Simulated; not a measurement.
# N4Be4Te2, PBE: a self-consistent calculation at fixed positions

Program: an electronic-structure code (development build), plane waves with its own PAW datasets. The cell is disordered. It was generated, and needn't be a real material.

## Input

Lengths are in Å, energies in eV and positions fractional. Keys for the starting density, mixing and convergence are left out.

```yaml
crystal:
  lattice:
    - [5.292789, 0.230291, 0.735267]
    - [0.575452, 5.166698, 1.338799]
    - [-1.337067, -0.048503, 4.829901]
  atoms:
    - { symbol: "N", position: [0.091661, 0.390351, 0.662308] }
    - { symbol: "N", position: [0.008769, 0.03073, 0.713534] }
    - { symbol: "N", position: [0.851899, 0.687114, 0.009653] }
    - { symbol: "N", position: [0.763108, 0.517477, 0.375707] }
    - { symbol: Be, position: [0.860246, 0.904351, 0.341092] }
    - { symbol: Be, position: [0.421081, 0.989644, 0.981925] }
    - { symbol: Be, position: [0.553786, 0.249234, 0.602958] }
    - { symbol: Be, position: [0.863846, 0.277533, 0.988161] }
    - { symbol: Te, position: [0.370066, 0.477106, 0.06439] }
    - { symbol: Te, position: [0.375859, 0.818004, 0.511946] }
kpoints:
  mp_grid: { grid: [4, 4, 4], shift: [0.0, 0.0, 0.5] }
magnetization:
  spin_polarized: false
scf:
  occupations: { method: fermi_dirac }
  lower_state_search: "off"
hamiltonian:
  pseudopotentials: { kind: paw }
  xc: pbe
basis:
  ecutwfc: 420
```

## Result

- Free energy: -15851.5270 eV per cell, -1585.1527 eV per atom (its zero depends on the PAW datasets)
- Energy extrapolated to zero smearing: -15851.4558 eV per cell
- Valence electrons: 60
- k-points at the start of the run: 32
- Spin: not polarised

Electrons near each atom are the smooth valence density's integral over a sphere (radii in Å: N 1.02, Be 1.31, Te 1.40). The spheres may overlap, only waves up to 11 Å⁻¹ are summed, and the values aren't ionic charges.

| Atom | Electrons |
|---|---|
| N 1 | 4.37 |
| N 2 | 4.41 |
| N 3 | 4.36 |
| N 4 | 4.43 |
| Be 5 | 1.48 |
| Be 6 | 1.51 |
| Be 7 | 1.50 |
| Be 8 | 1.48 |
| Te 9 | 14.00 |
| Te 10 | 14.04 |

Long-wave Fourier components of the smooth valence density, as its integral over the cell times exp(-iG·r), in electrons:

| h k l | d, Å | Re | Im |
|---|---|---|---|
| 1 0 0 | 5.178 | -7.72 | -11.6 |
| 0 1 0 | 5.134 | -10.4 | 9.16 |
| 0 0 1 | 4.832 | -2.14 | 0.49 |
| 1 1 0 | 4.114 | 6.11 | -5.14 |
| 0 1 1 | 4.015 | -9.83 | 0.97 |
| 1 0 -1 | 3.889 | -2.05 | -6.03 |
| 1 -1 0 | 3.308 | 2.12 | 6.81 |
| 1 0 1 | 3.259 | 2.78 | 8.63 |
| 1 1 1 | 3.208 | 2.62 | 18.0 |
| 0 1 -1 | 3.170 | -13.2 | -13.3 |
| 1 -1 -1 | 3.139 | 19.6 | 2.03 |
| 1 1 -1 | 3.063 | -3.07 | 19.3 |
| 2 0 0 | 2.589 | 0.16 | 17.1 |
| 0 2 0 | 2.567 | 6.26 | 7.78 |

This state isn't known to be the ground state.
